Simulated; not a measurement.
# O, a composed functional: a self-consistent calculation at fixed positions

Program: an electronic-structure code (development build), plane waves with its own PAW datasets. The system is an isolated atom, molecule or cluster in a periodic box.

## Input

Lengths are in Å, energies in eV and positions fractional. Keys for the starting density, mixing and convergence are left out.

```yaml
crystal:
  lattice:
    - [11.016548, 0.0, 0.0]
    - [0.0, 11.791551, 0.0]
    - [0.0, 0.0, 10.445415]
  atoms:
    - { symbol: O, position: [0.776622, 0.662306, 0.793481] }
kpoints:
  mp_grid: { grid: [1, 1, 1], shift: [0.0, 0.0, 0.0] }
magnetization:
  spin_polarized: false
scf:
  occupations: { method: fermi_dirac, width: 0.1026 }
  lower_state_search: "off"
hamiltonian:
  pseudopotentials: { kind: paw }
  xc: { exchange: { rpw86: 0.35, rpbe: 0.65 }, correlation: lyp }
basis:
  ecutwfc: 420
```

## Result

- Free energy: -564.5999 eV per cell, -564.5999 eV per atom (its zero depends on the PAW datasets)
- Energy extrapolated to zero smearing: -564.4040 eV per cell
- Valence electrons: 6
- k-points at the start of the run: 1
- Spin: not polarised

Electrons near each atom are the smooth valence density's integral over a sphere (radii in Å: O 0.95). The spheres may overlap, only waves up to 11 Å⁻¹ are summed, and the values aren't ionic charges.

| Atom | Electrons |
|---|---|
| O 1 | 4.99 |

Long-wave Fourier components of the smooth valence density, as its integral over the cell times exp(-iG·r), in electrons:

| h k l | d, Å | Re | Im |
|---|---|---|---|
| 0 1 0 | 11.792 | -3.06 | 4.98 |
| 1 0 0 | 11.017 | 0.97 | 5.74 |
| 0 0 1 | 10.445 | 1.57 | 5.59 |
| 1 1 0 | 8.050 | -5.26 | -2.13 |
| 1 -1 0 | 8.050 | 4.27 | -3.74 |
| 0 1 1 | 7.819 | -5.44 | -1.55 |
| 0 1 -1 | 7.819 | 3.84 | 4.15 |
| 1 0 1 | 7.580 | -5.10 | 2.40 |
| 1 0 -1 | 7.580 | 5.61 | 0.60 |
| 1 1 1 | 6.376 | 0.61 | -5.46 |
| 1 1 -1 | 6.376 | -3.36 | 4.35 |
| 1 -1 1 | 6.376 | 4.60 | 3.01 |
| 1 -1 -1 | 6.376 | -2.37 | -4.96 |
| 0 2 0 | 5.896 | -2.45 | -4.83 |

This state isn't known to be the ground state.
